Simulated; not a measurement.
# SbSi, r2SCAN: a self-consistent calculation at fixed positions

Program: an electronic-structure code (development build), plane waves with its own PAW datasets. The system is an isolated atom, molecule or cluster in a periodic box.

## Input

Lengths are in Å, energies in eV and positions fractional. Keys for the starting density, mixing and convergence are left out.

```yaml
crystal:
  lattice:
    - [9.119314, 0.0, 0.0]
    - [0.0, 9.119314, 0.0]
    - [0.0, 0.0, 9.119314]
  atoms:
    - { symbol: Sb, position: [0.5, 0.5, 0.386723466], spin: 0.5 }
    - { symbol: Si, position: [0.5, 0.5, 0.613276534], spin: 0.5 }
kpoints:
  mp_grid: { grid: [1, 1, 1], shift: [0.0, 0.0, 0.0] }
magnetization:
  spin_polarized: true
scf:
  occupations: { method: fermi_dirac }
hamiltonian:
  pseudopotentials: { kind: paw }
  xc: r2scan
basis:
  ecutwfc: 500
```

## Result

- Free energy: -7133.2528 eV per cell, -3566.6264 eV per atom (its zero depends on the PAW datasets)
- Energy extrapolated to zero smearing: -7133.2477 eV per cell
- Valence electrons: 19
- k-points at the start of the run: 1
- Spin: collinear
- Total spin moment of the cell: about 1.0 μB

Electrons near each atom are the smooth valence density's integral over a sphere (radii in Å: Sb 1.40, Si 1.40). The spheres may overlap, only waves up to 11 Å⁻¹ are summed, and the values aren't ionic charges. The spin moments are the program's own, from other spheres that don't overlap.

| Atom | Electrons | Spin moment, μB |
|---|---|---|
| Sb 1 | 13.27 | 0.07 |
| Si 2 | 3.30 | 0.18 |

Long-wave Fourier components of the smooth valence density, as its integral over the cell times exp(-iG·r), in electrons:

| h k l | d, Å | Re | Im |
|---|---|---|---|
| 0 0 1 | 9.119 | -13.4 | -6.90 |
| 0 1 0 | 9.119 | -17.4 | 0.00 |
| 1 0 0 | 9.119 | -17.4 | 0.00 |
| 0 1 1 | 6.448 | 12.3 | 6.61 |
| 0 1 -1 | 6.448 | 12.3 | -6.61 |
| 1 0 1 | 6.448 | 12.3 | 6.61 |
| 1 0 -1 | 6.448 | 12.3 | -6.61 |
| 1 1 0 | 6.448 | 16.0 | 0.00 |
| 1 -1 0 | 6.448 | 16.0 | 0.00 |
| 1 1 1 | 5.265 | -11.3 | -6.36 |
| 1 1 -1 | 5.265 | -11.3 | 6.36 |
| 1 -1 1 | 5.265 | -11.3 | -6.36 |
| 1 -1 -1 | 5.265 | -11.3 | 6.36 |
| 0 0 2 | 4.560 | 2.45 | 9.27 |

This state isn't known to be the ground state.
